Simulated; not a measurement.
# Si2O2I2, r2SCAN: a self-consistent calculation at fixed positions

Program: an electronic-structure code (development build), plane waves with its own PAW datasets. The cell is a known structure type with other elements put in, then strained and with its atoms displaced. It was generated, and needn't be a real material.

## Input

Lengths are in Å, energies in eV and positions fractional. Keys for the starting density, mixing and convergence are left out.

```yaml
crystal:
  lattice:
    - [3.998136, 0.01058, -0.000308]
    - [0.01058, 3.997009, 0.006092]
    - [-0.000699, 0.013818, 9.068418]
  atoms:
    - { symbol: Si, position: [0.021854, 0.510772, 0.14317] }
    - { symbol: Si, position: [0.524474, 0.994451, 0.860145] }
    - { symbol: O, position: [0.031503, 0.954355, 0.988376] }
    - { symbol: O, position: [0.470466, 0.520585, 0.019309] }
    - { symbol: I, position: [0.998491, 0.497213, 0.683496] }
    - { symbol: I, position: [0.458582, 0.962921, 0.345881] }
kpoints:
  mp_grid: { grid: [5, 5, 2], shift: [0.5, 0.5, 0.0] }
magnetization:
  spin_polarized: false
scf:
  occupations: { method: fermi_dirac, width: 0.0409 }
  lower_state_search: "off"
hamiltonian:
  pseudopotentials: { kind: paw }
  xc: r2scan
basis:
  ecutwfc: 500
```

## Result

- Free energy: -17465.9939 eV per cell, -2910.9990 eV per atom (its zero depends on the PAW datasets)
- Energy extrapolated to zero smearing: -17465.9829 eV per cell
- Valence electrons: 54
- k-points at the start of the run: 26
- Spin: not polarised

Electrons near each atom are the smooth valence density's integral over a sphere (radii in Å: Si 1.40, O 0.95, I 1.40). The spheres may overlap, only waves up to 11 Å⁻¹ are summed, and the values aren't ionic charges.

| Atom | Electrons |
|---|---|
| Si 1 | 2.56 |
| Si 2 | 2.48 |
| O 3 | 5.45 |
| O 4 | 5.46 |
| I 5 | 14.99 |
| I 6 | 14.98 |

Long-wave Fourier components of the smooth valence density, as its integral over the cell times exp(-iG·r), in electrons:

| h k l | d, Å | Re | Im |
|---|---|---|---|
| 0 0 1 | 9.068 | 0.39 | 1.09 |
| 0 0 2 | 4.534 | -4.02 | 2.06 |
| 1 0 0 | 3.998 | 0.41 | -4.98 |
| 0 1 0 | 3.997 | -0.50 | 4.90 |
| 0 1 1 | 3.662 | 0.61 | -16.3 |
| 1 0 -1 | 3.659 | 4.59 | -19.0 |
| 1 0 1 | 3.658 | -1.31 | 18.6 |
| 0 1 -1 | 3.653 | -4.24 | 17.6 |
| 0 0 3 | 3.023 | 26.4 | -6.11 |
| 0 1 2 | 3.003 | 0.88 | 21.0 |
| 1 0 -2 | 2.999 | -5.45 | 15.6 |
| 1 0 2 | 2.998 | -1.01 | -17.3 |
| 0 1 -2 | 2.994 | 5.54 | -18.8 |
| 1 1 0 | 2.834 | -10.9 | -3.95 |

This state isn't known to be the ground state.
